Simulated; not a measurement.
# ErNi5, r2SCAN: a self-consistent calculation at fixed positions

Program: an electronic-structure code (development build), plane waves with its own PAW datasets. The cell is a known structure type with other elements put in, then strained and with its atoms displaced. It was generated, and needn't be a real material.

## Input

Lengths are in Å, energies in eV and positions fractional. Keys for the starting density, mixing and convergence are left out.

```yaml
crystal:
  lattice:
    - [4.748463, 0.011118, 0.007729]
    - [-2.364603, 4.115544, 0.003241]
    - [0.006346, 0.006737, 4.0366]
  atoms:
    - { symbol: Er, position: [0.009277, 0.968789, 0.979273] }
    - { symbol: Ni, position: [0.54688, 0.025013, 0.519943] }
    - { symbol: Ni, position: [0.4769, 0.47599, 0.530999] }
    - { symbol: Ni, position: [0.993717, 0.537425, 0.503196] }
    - { symbol: Ni, position: [0.330024, 0.673266, 0.019425] }
    - { symbol: Ni, position: [0.700865, 0.30945, 0.965106] }
kpoints:
  mp_grid: { grid: [5, 5, 5], shift: [0.0, 0.5, 0.0] }
magnetization:
  spin_polarized: false
scf:
  occupations: { method: fermi_dirac }
  lower_state_search: standard
hamiltonian:
  pseudopotentials: { kind: paw }
  xc: r2scan
basis:
  ecutwfc: 500
```

## Result

- Free energy: -41323.6011 eV per cell, -6887.2669 eV per atom (its zero depends on the PAW datasets)
- Energy extrapolated to zero smearing: -41323.2987 eV per cell
- Valence electrons: 112
- k-points at the start of the run: 63
- Spin: not polarised

Electrons near each atom are the smooth valence density's integral over a sphere (radii in Å: Er 1.40, Ni 1.38). The spheres may overlap, only waves up to 11 Å⁻¹ are summed, and the values aren't ionic charges.

| Atom | Electrons |
|---|---|
| Er 1 | 20.10 |
| Ni 2 | 18.04 |
| Ni 3 | 17.86 |
| Ni 4 | 18.03 |
| Ni 5 | 17.88 |
| Ni 6 | 18.09 |

Long-wave Fourier components of the smooth valence density, as its integral over the cell times exp(-iG·r), in electrons:

| h k l | d, Å | Re | Im |
|---|---|---|---|
| 1 0 0 | 4.123 | -9.52 | 3.03 |
| 0 1 0 | 4.121 | -10.9 | 1.54 |
| 1 -1 0 | 4.106 | -18.5 | -3.38 |
| 0 0 1 | 4.037 | 1.58 | 8.89 |
| 1 0 1 | 2.891 | 11.7 | -4.67 |
| 0 1 1 | 2.889 | 20.1 | 3.61 |
| 1 -1 1 | 2.880 | 12.5 | 2.29 |
| 0 1 -1 | 2.879 | 11.3 | 2.96 |
| 1 0 -1 | 2.878 | 20.2 | -0.34 |
| 1 -1 -1 | 2.877 | 5.42 | 0.11 |
| 1 1 0 | 2.383 | 24.8 | 11.6 |
| 2 -1 0 | 2.374 | 21.0 | -19.6 |
| 1 -2 0 | 2.373 | 19.8 | -2.49 |
| 2 0 0 | 2.061 | 25.9 | -0.41 |

This state isn't known to be the ground state.
